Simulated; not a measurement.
# NiAg2O2, r2SCAN0: a self-consistent calculation at fixed positions

Program: an electronic-structure code (development build), plane waves with its own PAW datasets. The cell matches entry 1509683 of the Crystallography Open Database, at 0.970 times its volume per atom.

## Input

Lengths are in Å, energies in eV and positions fractional. Keys for the starting density, mixing and convergence are left out.

```yaml
crystal:
  lattice:
    - [1.44492046, 0.83422589, 7.92949658]
    - [-1.44492046, 0.83422589, 7.92949658]
    - [0.0, -1.66845178, 7.92949658]
  atoms:
    - { symbol: Ni, position: [0.0, 0.0, 0.0], spin: 2.0 }
    - { symbol: Ag, position: [0.21395, 0.21395, 0.21395] }
    - { symbol: Ag, position: [0.78605, 0.78605, 0.78605] }
    - { symbol: O, position: [0.37589, 0.37589, 0.37589] }
    - { symbol: O, position: [0.62411, 0.62411, 0.62411] }
kpoints:
  mp_grid: { grid: [4, 4, 4], shift: [0, 0, 0] }
magnetization:
  spin_polarized: true
scf:
  occupations: { method: gaussian, width: 0.0328 }
hamiltonian:
  pseudopotentials: { kind: paw }
  xc: r2scan0
basis:
  ecutwfc: 500
```

## Result

The hybrid ran on the mesh above. Its free energy and density were then corrected to a 7×7×7 mesh, by adding the change that an r2SCAN run showed between the two meshes.

- Free energy: -22183.5337 eV per cell, -4436.7067 eV per atom (its zero depends on the PAW datasets)
- Valence electrons: 68
- k-points at the start of the run: 13
- Spin: collinear
- Total spin moment of the cell: about 1.2 μB

Electrons near each atom are the smooth valence density's integral over a sphere (radii in Å: Ni 1.38, Ag 1.40, O 0.95). The spheres may overlap, only waves up to 11 Å⁻¹ are summed, and the values aren't ionic charges. The spin moments are the program's own, from other spheres that don't overlap.

| Atom | Electrons | Spin moment, μB |
|---|---|---|
| Ni 1 | 18.39 | 1.38 |
| Ag 2 | 18.09 | -0.01 |
| Ag 3 | 18.09 | -0.01 |
| O 4 | 5.72 | -0.17 |
| O 5 | 5.72 | -0.17 |

Long-wave Fourier components of the smooth valence density, as its integral over the cell times exp(-iG·r), in electrons:

| h k l | d, Å | Re | Im |
|---|---|---|---|
| 1 1 1 | 7.929 | 2.80 | 0.00 |
| 2 2 2 | 3.965 | 8.51 | 0.00 |
| 3 3 3 | 2.643 | 26.9 | 0.00 |
| 0 0 1 | 2.489 | 11.5 | 0.00 |
| 1 0 0 | 2.489 | 11.5 | 0.00 |
| 0 1 0 | 2.489 | 11.5 | 0.00 |
| 1 1 0 | 2.449 | -7.02 | 0.00 |
| 1 0 1 | 2.449 | -7.02 | 0.00 |
| 0 1 1 | 2.449 | -7.02 | 0.00 |
| 1 1 2 | 2.307 | 16.8 | 0.00 |
| 2 1 1 | 2.307 | 16.8 | 0.00 |
| 1 2 1 | 2.307 | 16.8 | 0.00 |
| 2 2 1 | 2.215 | 33.7 | 0.00 |
| 2 1 2 | 2.215 | 33.7 | 0.00 |

This state isn't known to be the ground state.
